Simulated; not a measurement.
# SnCs2As2S6, LDA: a self-consistent calculation at fixed positions

Program: an electronic-structure code (development build), plane waves with its own PAW datasets. The cell is a known structure type with other elements put in, then strained and with its atoms displaced. It was generated, and needn't be a real material.

## Input

Lengths are in Å, energies in eV and positions fractional. Keys for the starting density, mixing and convergence are left out.

```yaml
crystal:
  lattice:
    - [6.912149, 0.019401, -0.032695]
    - [-3.439272, 6.091272, -0.004897]
    - [-0.035064, -0.026308, 7.607881]
  atoms:
    - { symbol: Sn, position: [0.997643, 0.998388, 0.996832] }
    - { symbol: Cs, position: [0.348155, 0.671142, 0.377961] }
    - { symbol: Cs, position: [0.66396, 0.331325, 0.61388] }
    - { symbol: As, position: [0.33313, 0.67648, 0.91959] }
    - { symbol: As, position: [0.659563, 0.330115, 0.075937] }
    - { symbol: S, position: [0.20578, 0.341861, 0.762749] }
    - { symbol: S, position: [0.669602, 0.873286, 0.771075] }
    - { symbol: S, position: [0.125772, 0.792718, 0.76507] }
    - { symbol: S, position: [0.803632, 0.67296, 0.239794] }
    - { symbol: S, position: [0.332122, 0.12567, 0.224249] }
    - { symbol: S, position: [0.858433, 0.193708, 0.230401] }
kpoints:
  mp_grid: { grid: [3, 3, 3], shift: [0.5, 0.0, 0.5] }
magnetization:
  spin_polarized: false
scf:
  occupations: { method: gaussian, width: 0.0231 }
  lower_state_search: "off"
hamiltonian:
  pseudopotentials: { kind: paw }
  xc: lda
basis:
  ecutwfc: 420
```

## Result

- Free energy: -31660.0100 eV per cell, -2878.1827 eV per atom (its zero depends on the PAW datasets)
- Energy extrapolated to zero smearing: -31660.0100 eV per cell
- Valence electrons: 98
- k-points at the start of the run: 14
- Spin: not polarised

Electrons near each atom are the smooth valence density's integral over a sphere (radii in Å: Sn 1.40, Cs 1.40, As 1.40, S 1.32). The spheres may overlap, only waves up to 11 Å⁻¹ are summed, and the values aren't ionic charges.

| Atom | Electrons |
|---|---|
| Sn 1 | 12.07 |
| Cs 2 | 6.68 |
| Cs 3 | 6.68 |
| As 4 | 13.99 |
| As 5 | 13.94 |
| S 6 | 5.17 |
| S 7 | 5.22 |
| S 8 | 5.23 |
| S 9 | 5.16 |
| S 10 | 5.22 |
| S 11 | 5.20 |

Long-wave Fourier components of the smooth valence density, as its integral over the cell times exp(-iG·r), in electrons:

| h k l | d, Å | Re | Im |
|---|---|---|---|
| 0 0 1 | 7.607 | 29.5 | 0.34 |
| 0 1 0 | 6.101 | -1.96 | 0.81 |
| 1 0 0 | 6.028 | -4.41 | 0.41 |
| 1 -1 0 | 6.000 | -3.70 | -0.28 |
| 0 1 -1 | 4.776 | 16.0 | 0.45 |
| 1 0 -1 | 4.751 | -6.73 | -1.09 |
| 0 1 1 | 4.743 | -5.06 | -0.29 |
| 1 -1 -1 | 4.722 | 14.1 | -0.03 |
| 1 -1 1 | 4.700 | -6.87 | -0.94 |
| 1 0 1 | 4.698 | 14.8 | 0.40 |
| 0 0 2 | 3.804 | 1.76 | 0.48 |
| 1 1 0 | 3.514 | 31.7 | 0.96 |
| 1 -2 0 | 3.497 | 31.3 | 0.93 |
| 2 -1 0 | 3.456 | 31.2 | 0.75 |

This state isn't known to be the ground state.
